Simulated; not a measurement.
# PdPtF6, PBE: a self-consistent calculation at fixed positions

Program: an electronic-structure code (development build), plane waves with its own PAW datasets. The cell is strained, with displaced atoms. It was generated, and needn't be a real material.

## Input

Lengths are in Å, energies in eV and positions fractional. Keys for the starting density, mixing and convergence are left out.

```yaml
crystal:
  lattice:
    - [4.992709, -0.014131, -0.104318]
    - [-2.508593, 4.396501, -0.041363]
    - [-0.090651, -3.028575, 4.915011]
  atoms:
    - { symbol: Pd, position: [0.011546, 0.965994, 0.981509] }
    - { symbol: Pt, position: [0.515059, 0.019989, 0.573786] }
    - { symbol: F, position: [0.23, 0.132531, 0.734229] }
    - { symbol: F, position: [0.580738, 0.860961, 0.775581] }
    - { symbol: F, position: [0.876137, 0.433718, 0.690703] }
    - { symbol: F, position: [0.75701, 0.856637, 0.304392] }
    - { symbol: F, position: [0.414357, 0.111242, 0.233719] }
    - { symbol: F, position: [0.088728, 0.520175, 0.261073] }
kpoints:
  mp_grid: { grid: [5, 5, 4], shift: [0.5, 0.5, 0.5] }
magnetization:
  spin_polarized: false
scf:
  occupations: { method: fermi_dirac }
  lower_state_search: "off"
hamiltonian:
  pseudopotentials: { kind: paw }
  xc: pbe
basis:
  ecutwfc: 420
```

## Result

- Free energy: -24336.1612 eV per cell, -3042.0201 eV per atom (its zero depends on the PAW datasets)
- Energy extrapolated to zero smearing: -24336.0610 eV per cell
- Valence electrons: 78
- k-points at the start of the run: 50
- Spin: not polarised

Electrons near each atom are the smooth valence density's integral over a sphere (radii in Å: Pd 1.40, Pt 1.40, F 0.96). The spheres may overlap, only waves up to 11 Å⁻¹ are summed, and the values aren't ionic charges.

| Atom | Electrons |
|---|---|
| Pd 1 | 17.07 |
| Pt 2 | 17.88 |
| F 3 | 6.73 |
| F 4 | 6.80 |
| F 5 | 6.87 |
| F 6 | 6.61 |
| F 7 | 6.63 |
| F 8 | 6.62 |

Long-wave Fourier components of the smooth valence density, as the integral over the cell of the density times exp(-iG·r), in electrons:

| h k l | d, Å | Re | Im |
|---|---|---|---|
| 0 0 1 | 4.846 | -1.88 | 7.64 |
| 0 1 -1 | 4.250 | -0.39 | -3.64 |
| 1 -1 0 | 4.185 | -4.35 | -3.65 |
| 1 0 0 | 4.082 | 0.70 | 1.16 |
| 1 0 -1 | 3.813 | 22.8 | 0.08 |
| 1 -1 1 | 3.708 | 23.9 | -5.93 |
| 0 1 0 | 3.687 | 29.7 | 0.60 |
| 0 1 -2 | 2.859 | 20.6 | 3.97 |
| 1 -1 -1 | 2.810 | 18.8 | -0.65 |
| 1 0 1 | 2.708 | 14.5 | -7.42 |
| 1 -2 1 | 2.531 | 2.60 | -4.26 |
| 1 1 -1 | 2.515 | 3.42 | 0.28 |
| 2 -1 0 | 2.495 | 5.98 | -4.48 |
| 1 0 -2 | 2.479 | 6.78 | -6.08 |

This state isn't known to be the ground state.
